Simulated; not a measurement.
# Pt4Ho2, PBE: a self-consistent calculation at fixed positions

Program: an electronic-structure code (development build), plane waves with its own PAW datasets. The cell is a known structure type with other elements put in, at an estimated volume. It was generated, and needn't be a real material.

## Input

Lengths are in Å, energies in eV and positions fractional. Keys for the starting density, mixing and convergence are left out.

```yaml
crystal:
  lattice:
    - [0.0, 3.791036, 3.791036]
    - [3.791036, 0.0, 3.791036]
    - [3.791036, 3.791036, 0.0]
  atoms:
    - { symbol: Pt, position: [0.625, 0.625, 0.625] }
    - { symbol: Pt, position: [0.125, 0.625, 0.625] }
    - { symbol: Pt, position: [0.625, 0.625, 0.125] }
    - { symbol: Pt, position: [0.625, 0.125, 0.625] }
    - { symbol: Ho, position: [0.0, 0.0, 0.0], spin: 4, spin_axis: [0.70711, 0.70711, 0.0] }
    - { symbol: Ho, position: [0.25, 0.25, 0.25], spin: -4, spin_axis: [0.70711, 0.70711, 0.0] }
kpoints:
  mp_grid: { grid: [4, 4, 4], shift: [0.0, 0.0, 0.0] }
magnetization:
  noncollinear: true
  spin_orbit: false
scf:
  occupations: { method: gaussian, width: 0.1238 }
hamiltonian:
  pseudopotentials: { kind: paw }
  xc: pbe
basis:
  ecutwfc: 420
```

## Result

- Free energy: -72737.0299 eV per cell, -12122.8383 eV per atom (its zero depends on the PAW datasets)
- Energy extrapolated to zero smearing: -72736.9935 eV per cell
- Valence electrons: 114
- k-points at the start of the run: 64 (the crystal's symmetry wasn't imposed)
- Spin: spinor wavefunctions
- Total spin moment of the cell: about (0.0, 0.0, 0.0) μB

Electrons near each atom are the smooth valence density's integral over a sphere (radii in Å: Pt 1.40, Ho 1.40). The spheres may overlap, only waves up to 11 Å⁻¹ are summed, and the values aren't ionic charges. The spin moments are the program's own, under a smooth weight round each atom that overlaps its neighbours', so an atom can show some of a neighbour's spin and they needn't add up to the total.

| Atom | Electrons | Spin moment (x, y, z), μB |
|---|---|---|
| Pt 1 | 17.20 | 0.00, 0.00, 0.00 |
| Pt 2 | 17.20 | 0.00, 0.00, 0.00 |
| Pt 3 | 17.20 | 0.00, 0.00, 0.00 |
| Pt 4 | 17.20 | 0.00, 0.00, 0.00 |
| Ho 5 | 18.94 | 2.44, 2.46, -0.01 |
| Ho 6 | 18.94 | -2.43, -2.46, 0.01 |

Long-wave Fourier components of the smooth valence density, as its integral over the cell times exp(-iG·r), in electrons:

| h k l | d, Å | Re | Im |
|---|---|---|---|
| 0 1 0 | 4.378 | -3.32 | 3.32 |
| 1 0 0 | 4.378 | -3.32 | 3.32 |
| 1 1 1 | 4.378 | -3.32 | -3.32 |
| 0 0 1 | 4.378 | -3.32 | 3.32 |
| 1 -1 0 | 2.681 | 24.8 | 0.00 |
| 0 1 -1 | 2.681 | 24.8 | 0.00 |
| 1 0 -1 | 2.681 | 24.8 | 0.00 |
| 1 2 1 | 2.681 | 24.8 | 0.00 |
| 2 1 1 | 2.681 | 24.8 | 0.00 |
| 1 1 2 | 2.681 | 24.8 | 0.00 |
| 0 2 1 | 2.286 | 22.0 | 22.0 |
| 2 0 1 | 2.286 | 22.0 | 22.0 |
| 1 1 -1 | 2.286 | 22.0 | -22.0 |
| 1 2 0 | 2.286 | 22.0 | 22.0 |

A later search on this cell and these settings reached a state 4.1 meV per atom lower, so the state above isn't the ground state. An open f shell has many self-consistent states, and a run often ends in a higher one.
